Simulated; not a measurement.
# K2Rh4P4, a composed functional: a self-consistent calculation at fixed positions

Program: an electronic-structure code (development build), plane waves with its own PAW datasets. The cell is strained, with displaced atoms. It was generated, and needn't be a real material.

## Input

Lengths are in Å, energies in eV and positions fractional. Keys for the starting density, mixing and convergence are left out.

```yaml
crystal:
  lattice:
    - [0.041112, 7.710779, -0.109637]
    - [3.879312, 0.020556, 0.14323]
    - [1.710492, 2.029614, -6.287469]
  atoms:
    - { symbol: K, position: [0.999244, 0.009097, 0.993596] }
    - { symbol: K, position: [0.517521, 0.985386, 0.011211] }
    - { symbol: Rh, position: [0.384525, 0.217578, 0.495073] }
    - { symbol: Rh, position: [0.872836, 0.227099, 0.495999] }
    - { symbol: Rh, position: [0.118024, 0.784272, 0.491323] }
    - { symbol: Rh, position: [0.61273, 0.707162, 0.528034] }
    - { symbol: P, position: [0.191106, 0.34385, 0.285052] }
    - { symbol: P, position: [0.680279, 0.359121, 0.25448] }
    - { symbol: P, position: [0.304844, 0.654535, 0.74244] }
    - { symbol: P, position: [0.816146, 0.624593, 0.743209] }
kpoints:
  mp_grid: { grid: [3, 5, 3], shift: [0.0, 0.0, 0.5] }
magnetization:
  spin_polarized: false
scf:
  occupations: { method: methfessel_paxton, width: 0.0225 }
  lower_state_search: "off"
hamiltonian:
  pseudopotentials: { kind: paw }
  xc:
    exchange: { pbe: { weight: 1.0, kappa: 1.095, mu: 0.1239 } }
    correlation: lyp
basis:
  ecutwfc: 420
```

## Result

- Free energy: -31308.2827 eV per cell, -3130.8283 eV per atom (its zero depends on the PAW datasets)
- Energy extrapolated to zero smearing: -31308.2828 eV per cell
- Valence electrons: 106
- k-points at the start of the run: 23
- Spin: not polarised

Electrons near each atom are the smooth valence density's integral over a sphere (radii in Å: K 1.40, Rh 1.40, P 1.39). The spheres may overlap, only waves up to 11 Å⁻¹ are summed, and the values aren't ionic charges.

| Atom | Electrons |
|---|---|
| K 1 | 7.92 |
| K 2 | 7.93 |
| Rh 3 | 16.50 |
| Rh 4 | 16.40 |
| Rh 5 | 16.53 |
| Rh 6 | 16.40 |
| P 7 | 4.87 |
| P 8 | 4.59 |
| P 9 | 4.62 |
| P 10 | 4.64 |

Long-wave Fourier components of the smooth valence density, as its integral over the cell times exp(-iG·r), in electrons:

| h k l | d, Å | Re | Im |
|---|---|---|---|
| 1 0 0 | 7.313 | -1.08 | 1.13 |
| 0 0 1 | 6.316 | -46.6 | 0.84 |
| 1 0 1 | 5.771 | -1.43 | 0.08 |
| 1 0 -1 | 4.170 | 2.60 | 2.12 |
| 0 1 0 | 3.781 | 9.26 | -0.36 |
| 2 0 1 | 3.717 | 3.19 | -1.43 |
| 2 0 0 | 3.656 | 8.71 | -1.31 |
| 0 1 1 | 3.626 | -1.26 | -0.19 |
| 1 -1 0 | 3.448 | 2.46 | -3.51 |
| 1 1 1 | 3.419 | -1.90 | 2.66 |
| 1 0 2 | 3.306 | 4.11 | 5.74 |
| 1 1 0 | 3.276 | 4.67 | -4.14 |
| 0 0 2 | 3.158 | 46.3 | -1.09 |
| 1 -1 -1 | 3.101 | -0.76 | 3.55 |

This state isn't known to be the ground state.
